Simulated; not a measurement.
# C8Ca4, r2SCAN: a self-consistent calculation at fixed positions

Program: an electronic-structure code (development build), plane waves with its own PAW datasets. The cell is strained, with displaced atoms. It was generated, and needn't be a real material.

## Input

Lengths are in Å, energies in eV and positions fractional. Keys for the starting density, mixing and convergence are left out.

```yaml
crystal:
  lattice:
    - [4.402841, 6.160001, 0.030841]
    - [4.046945, -5.921649, -0.077582]
    - [0.200887, 0.206966, -4.010608]
  atoms:
    - { symbol: C, position: [0.317909, 0.067314, 0.813735] }
    - { symbol: C, position: [0.68557, 0.934441, 0.181217] }
    - { symbol: Ca, position: [0.516013, 0.237054, 0.283942] }
    - { symbol: Ca, position: [0.485351, 0.765176, 0.709241] }
    - { symbol: Ca, position: [0.982536, 0.763924, 0.213573] }
    - { symbol: Ca, position: [0.0107, 0.233929, 0.782529] }
    - { symbol: C, position: [0.187031, 0.941083, 0.695217] }
    - { symbol: C, position: [0.808736, 0.059946, 0.311234] }
    - { symbol: C, position: [0.75361, 0.429174, 0.683107] }
    - { symbol: C, position: [0.249507, 0.575478, 0.30957] }
    - { symbol: C, position: [0.745955, 0.56945, 0.810298] }
    - { symbol: C, position: [0.24854, 0.424568, 0.189226] }
kpoints:
  mp_grid: { grid: [3, 3, 5], shift: [0.0, 0.0, 0.5] }
magnetization:
  spin_polarized: false
scf:
  occupations: { method: cold, width: 0.0548 }
  lower_state_search: "off"
hamiltonian:
  pseudopotentials: { kind: paw }
  xc: r2scan
basis:
  ecutwfc: 500
```

## Result

- Free energy: -9299.2972 eV per cell, -774.9414 eV per atom (its zero depends on the PAW datasets)
- Energy extrapolated to zero smearing: -9299.2972 eV per cell
- Valence electrons: 72
- k-points at the start of the run: 23
- Spin: not polarised

Electrons near each atom are the smooth valence density's integral over a sphere (radii in Å: C 1.06, Ca 1.40). The spheres may overlap, only waves up to 11 Å⁻¹ are summed, and the values aren't ionic charges.

| Atom | Electrons |
|---|---|
| C 1 | 4.36 |
| C 2 | 4.40 |
| Ca 3 | 8.37 |
| Ca 4 | 8.37 |
| Ca 5 | 8.35 |
| Ca 6 | 8.36 |
| C 7 | 4.35 |
| C 8 | 4.40 |
| C 9 | 4.52 |
| C 10 | 4.41 |
| C 11 | 4.52 |
| C 12 | 4.41 |

Long-wave Fourier components of the smooth valence density, as its integral over the cell times exp(-iG·r), in electrons:

| h k l | d, Å | Re | Im |
|---|---|---|---|
| 1 0 0 | 7.093 | -0.19 | 0.51 |
| 0 1 0 | 6.735 | 3.46 | -0.09 |
| 1 -1 0 | 6.029 | -0.02 | 0.02 |
| 1 1 0 | 4.213 | -0.14 | -0.07 |
| 0 0 1 | 4.011 | -0.04 | 0.02 |
| 2 -1 0 | 3.708 | 6.80 | 0.10 |
| 1 0 1 | 3.601 | 5.03 | 0.02 |
| 1 -2 0 | 3.552 | 0.35 | 0.19 |
| 2 0 0 | 3.547 | 5.73 | 0.31 |
| 0 1 1 | 3.478 | 0.49 | 0.14 |
| 0 1 -1 | 3.415 | 0.07 | -0.21 |
| 1 -1 1 | 3.404 | -1.30 | -0.39 |
| 1 0 -1 | 3.391 | 2.27 | -0.15 |
| 0 2 0 | 3.367 | -10.4 | -0.03 |

This state isn't known to be the ground state.
